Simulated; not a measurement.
# PbTiO3, PBE +U with spin-orbit coupling: a self-consistent calculation at fixed positions

Program: an electronic-structure code (development build), plane waves with its own PAW datasets. The cell is strained, with displaced atoms. It was generated, and needn't be a real material.

## Input

Lengths are in Å, energies in eV and positions fractional. Keys for the starting density, mixing and convergence are left out.

```yaml
crystal:
  lattice:
    - [3.983407, 0.025218, 0.023129]
    - [0.025218, 4.063257, -0.075793]
    - [0.023129, -0.075793, 4.105516]
  atoms:
    - { symbol: Pb, position: [0.993959, 0.99418, 0.003802] }
    - { symbol: Ti, position: [0.510336, 0.512804, 0.503574], spin: 1, spin_axis: [0.00563, -0.01846, 0.99981] }
    - { symbol: O, position: [0.982485, 0.506255, 0.489764] }
    - { symbol: O, position: [0.482045, 0.993909, 0.502152] }
    - { symbol: O, position: [0.508612, 0.492989, 0.000901] }
kpoints:
  mp_grid: { grid: [5, 5, 5], shift: [0.0, 0.5, 0.0] }
magnetization:
  noncollinear: true
  spin_orbit: true
scf:
  occupations: { method: methfessel_paxton, width: 0.1631 }
hamiltonian:
  pseudopotentials: { kind: paw_fr }
  xc: pbe
  hubbard:
    projectors: all-electron-ortho-atomic
    sites: [{ species: Ti, l: d, u_eff: 3.99 }]
basis:
  ecutwfc: 420
```

## Result

- Free energy: -16147.2447 eV per cell, -3229.4489 eV per atom (its zero depends on the PAW datasets)
- Energy extrapolated to zero smearing: -16147.2447 eV per cell
- Valence electrons: 44
- k-points at the start of the run: 125
- Spin: spinor wavefunctions, with every site's spin moment under 0.01 μB

Electrons near each atom are the smooth valence density's integral over a sphere (radii in Å: Pb 1.40, Ti 1.40, O 0.95). The spheres may overlap, only waves up to 11 Å⁻¹ are summed, and the values aren't ionic charges.

| Atom | Electrons |
|---|---|
| Pb 1 | 11.75 |
| Ti 2 | 11.46 |
| O 3 | 5.69 |
| O 4 | 5.66 |
| O 5 | 5.64 |

Eigenvalues of the Hubbard occupation matrices (spin and orbital together):

- Ti 2 3d: 0.15 0.15 0.16 0.16 0.17 0.17 0.28 0.28 0.29 0.29

Long-wave Fourier components of the smooth valence density, as the integral over the cell of the density times exp(-iG·r), in electrons:

| h k l | d, Å | Re | Im |
|---|---|---|---|
| 0 0 1 | 4.103 | -4.27 | -0.33 |
| 0 1 0 | 4.061 | -4.26 | 1.23 |
| 1 0 0 | 3.983 | -4.26 | 1.19 |
| 0 1 -1 | 2.942 | 9.73 | -0.90 |
| 1 0 1 | 2.875 | 9.57 | -0.59 |
| 1 1 0 | 2.862 | 9.47 | -1.52 |
| 1 0 -1 | 2.841 | 9.39 | 0.68 |
| 0 1 1 | 2.834 | 9.39 | -0.79 |
| 1 -1 0 | 2.825 | 9.41 | -1.29 |
| 1 1 -1 | 2.367 | 11.0 | 1.91 |
| 1 -1 1 | 2.365 | 10.9 | 0.55 |
| 1 1 1 | 2.328 | 10.8 | 2.19 |
| 1 -1 -1 | 2.291 | 10.5 | 0.22 |
| 0 0 2 | 2.052 | 18.8 | -0.15 |

This state isn't known to be the ground state.
